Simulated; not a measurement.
# Bi4Cm4, PBE: a self-consistent calculation at fixed positions

Program: an electronic-structure code (development build), plane waves with its own PAW datasets. The cell is strained, with displaced atoms. It was generated, and needn't be a real material.

## Input

Lengths are in Å, energies in eV and positions fractional. Keys for the starting density, mixing and convergence are left out.

```yaml
crystal:
  lattice:
    - [-3.02312, 6.420138, 3.156459]
    - [3.052675, -3.11522, 6.152775]
    - [3.111129, 3.237994, 0.03216]
  atoms:
    - { symbol: Bi, position: [0.0082, 0.004083, 0.974851] }
    - { symbol: Bi, position: [0.001216, 0.509765, 0.505201] }
    - { symbol: Bi, position: [0.490559, 0.75537, 0.750326] }
    - { symbol: Bi, position: [0.494525, 0.261684, 0.260018] }
    - { symbol: Cm, position: [0.227152, 0.359422, 0.885407] }
    - { symbol: Cm, position: [0.251068, 0.877137, 0.404691] }
    - { symbol: Cm, position: [0.750829, 0.131484, 0.607891] }
    - { symbol: Cm, position: [0.746339, 0.631734, 0.12508] }
kpoints:
  mp_grid: { grid: [3, 3, 4], shift: [0.0, 0.0, 0.0] }
magnetization:
  spin_polarized: false
scf:
  occupations: { method: fermi_dirac }
  lower_state_search: "off"
hamiltonian:
  pseudopotentials: { kind: paw }
  xc: pbe
basis:
  ecutwfc: 420
```

## Result

- Free energy: -114349.6595 eV per cell, -14293.7074 eV per atom (its zero depends on the PAW datasets)
- Energy extrapolated to zero smearing: -114348.1996 eV per cell
- Valence electrons: 132
- k-points at the start of the run: 19
- Spin: not polarised

Electrons near each atom are the smooth valence density's integral over a sphere (radii in Å: Bi 1.40, Cm 1.40). The spheres may overlap, only waves up to 11 Å⁻¹ are summed, and the values aren't ionic charges.

| Atom | Electrons |
|---|---|
| Bi 1 | 13.13 |
| Bi 2 | 13.09 |
| Bi 3 | 13.06 |
| Bi 4 | 13.06 |
| Cm 5 | 15.52 |
| Cm 6 | 15.53 |
| Cm 7 | 15.47 |
| Cm 8 | 15.49 |

Long-wave Fourier components of the smooth valence density, as its integral over the cell times exp(-iG·r), in electrons:

| h k l | d, Å | Re | Im |
|---|---|---|---|
| 0 1 0 | 7.427 | 0.82 | -0.68 |
| 1 0 0 | 7.223 | 1.89 | -1.89 |
| 1 -1 0 | 5.695 | 0.07 | -0.26 |
| 1 1 0 | 4.780 | -1.25 | -3.17 |
| 1 0 1 | 4.335 | 4.29 | 3.28 |
| 0 0 1 | 4.235 | -2.65 | 2.26 |
| 1 -1 1 | 3.839 | 4.84 | 0.14 |
| 0 1 1 | 3.756 | -2.28 | 2.26 |
| 0 2 0 | 3.714 | -3.86 | 0.25 |
| 1 1 1 | 3.656 | -7.22 | -1.09 |
| 2 0 0 | 3.611 | -7.16 | -2.84 |
| 0 1 -1 | 3.607 | -7.20 | -4.08 |
| 1 -2 0 | 3.563 | -7.63 | 2.26 |
| 2 -1 0 | 3.495 | 0.94 | 0.92 |

This state isn't known to be the ground state.
